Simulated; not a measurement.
# YMo, r2SCAN: a self-consistent calculation at fixed positions

Program: an electronic-structure code (development build), plane waves with its own PAW datasets. The cell is a known structure type with other elements put in, at an estimated volume. It was generated, and needn't be a real material.

## Input

Lengths are in Å, energies in eV and positions fractional. Keys for the starting density, mixing and convergence are left out.

```yaml
crystal:
  lattice:
    - [0.0, 2.865269, 2.865269]
    - [2.865269, 0.0, 2.865269]
    - [2.865269, 2.865269, 0.0]
  atoms:
    - { symbol: "Y", position: [0.0, 0.0, 0.0] }
    - { symbol: Mo, position: [0.5, 0.5, 0.5] }
kpoints:
  mp_grid: { grid: [5, 5, 5], shift: [0.0, 0.0, 0.0] }
magnetization:
  spin_polarized: false
scf:
  occupations: { method: fermi_dirac, width: 0.0637 }
  lower_state_search: "off"
hamiltonian:
  pseudopotentials: { kind: paw }
  xc: r2scan
basis:
  ecutwfc: 500
```

## Result

- Free energy: -8824.2987 eV per cell, -4412.1494 eV per atom (its zero depends on the PAW datasets)
- Energy extrapolated to zero smearing: -8824.2835 eV per cell
- Valence electrons: 25
- k-points at the start of the run: 10
- Spin: not polarised

Electrons near each atom are the smooth valence density's integral over a sphere (radii in Å: Y 1.40, Mo 1.40). The spheres may overlap, only waves up to 11 Å⁻¹ are summed, and the values aren't ionic charges.

| Atom | Electrons |
|---|---|
| Y 1 | 9.14 |
| Mo 2 | 12.63 |

Long-wave Fourier components of the smooth valence density, as its integral over the cell times exp(-iG·r), in electrons:

| h k l | d, Å | Re | Im |
|---|---|---|---|
| 1 1 1 | 3.308 | -2.63 | 0.00 |
| 0 0 1 | 3.308 | -2.63 | 0.00 |
| 0 1 0 | 3.308 | -2.63 | 0.00 |
| 1 0 0 | 3.308 | -2.63 | 0.00 |
| 0 1 1 | 2.865 | 12.3 | 0.00 |
| 1 0 1 | 2.865 | 12.3 | 0.00 |
| 1 1 0 | 2.865 | 12.3 | 0.00 |
| 1 2 1 | 2.026 | 7.44 | 0.00 |
| 2 1 1 | 2.026 | 7.44 | 0.00 |
| 0 1 -1 | 2.026 | 7.44 | 0.00 |
| 1 0 -1 | 2.026 | 7.44 | 0.00 |
| 1 1 2 | 2.026 | 7.44 | 0.00 |
| 1 -1 0 | 2.026 | 7.44 | 0.00 |
| 0 1 2 | 1.728 | -1.27 | 0.00 |

This state isn't known to be the ground state.
